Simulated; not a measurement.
# TiF3, PBE +U: a self-consistent calculation at fixed positions

Program: an electronic-structure code (development build), plane waves with its own PAW datasets. The cell is a known structure type with other elements put in, at an estimated volume. It was generated, and needn't be a real material.

## Input

Lengths are in Å, energies in eV and positions fractional. Keys for the starting density, mixing and convergence are left out.

```yaml
crystal:
  lattice:
    - [3.94908325, 0.0, 0.0]
    - [0.0, 3.94908325, 0.0]
    - [0.0, 0.0, 3.94908325]
  symmetry: { detect: false, time_reversal: true }
  atoms:
    - { symbol: Ti, position: [0.0, 0.0, 0.0], spin: 1.0 }
    - { symbol: F, position: [0.5, 0.0, 0.0] }
    - { symbol: F, position: [0.0, 0.5, 0.0] }
    - { symbol: F, position: [0.0, 0.0, 0.5] }
kpoints:
  mp_grid: { grid: [5, 5, 5], shift: [0.0, 0.0, 0.0] }
magnetization:
  spin_polarized: true
scf:
  occupations: { method: fermi_dirac, width: 0.059 }
hamiltonian:
  pseudopotentials: { kind: paw }
  xc: pbe
  hubbard:
    projectors: all-electron-ortho-atomic
    sites: [{ species: Ti, l: d, u_eff: 6.45 }]
basis:
  ecutwfc: 420
```

## Result

- Free energy: -4926.4518 eV per cell, -1231.6130 eV per atom (its zero depends on the PAW datasets)
- Energy extrapolated to zero smearing: -4926.4518 eV per cell
- Valence electrons: 33
- k-points at the start of the run: 63
- Spin: collinear
- Total spin moment of the cell: about 1.0 μB

Electrons near each atom are the smooth valence density's integral over a sphere (radii in Å: Ti 1.40, F 0.96). The spheres may overlap, only waves up to 11 Å⁻¹ are summed, and the values aren't ionic charges. The spin moments are the program's own, from other spheres that don't overlap.

| Atom | Electrons | Spin moment, μB |
|---|---|---|
| Ti 1 | 11.36 | 0.73 |
| F 2 | 6.79 | 0.00 |
| F 3 | 6.79 | 0.01 |
| F 4 | 6.79 | 0.00 |

Eigenvalues of the Hubbard occupation matrices (spin up; spin down):

- Ti 1 3d: 0.07 0.07 0.16 0.16 0.99; 0.06 0.07 0.07 0.15 0.15

Long-wave Fourier components of the smooth valence density, as its integral over the cell times exp(-iG·r), in electrons:

| h k l | d, Å | Re | Im |
|---|---|---|---|
| 0 0 1 | 3.949 | 14.5 | 0.00 |
| 0 1 0 | 3.949 | 14.5 | 0.00 |
| 1 0 0 | 3.949 | 14.5 | 0.00 |
| 0 1 1 | 2.792 | 1.40 | 0.00 |
| 0 1 -1 | 2.792 | 1.40 | 0.00 |
| 1 0 1 | 2.792 | 1.31 | 0.00 |
| 1 0 -1 | 2.792 | 1.56 | 0.00 |
| 1 1 0 | 2.792 | 1.40 | 0.00 |
| 1 -1 0 | 2.792 | 1.39 | 0.00 |
| 1 1 1 | 2.280 | -8.13 | 0.00 |
| 1 1 -1 | 2.280 | -8.00 | 0.00 |
| 1 -1 1 | 2.280 | -8.13 | 0.00 |
| 1 -1 -1 | 2.280 | -8.00 | 0.00 |
| 0 0 2 | 1.974 | 16.7 | 0.00 |

This state isn't known to be the ground state.
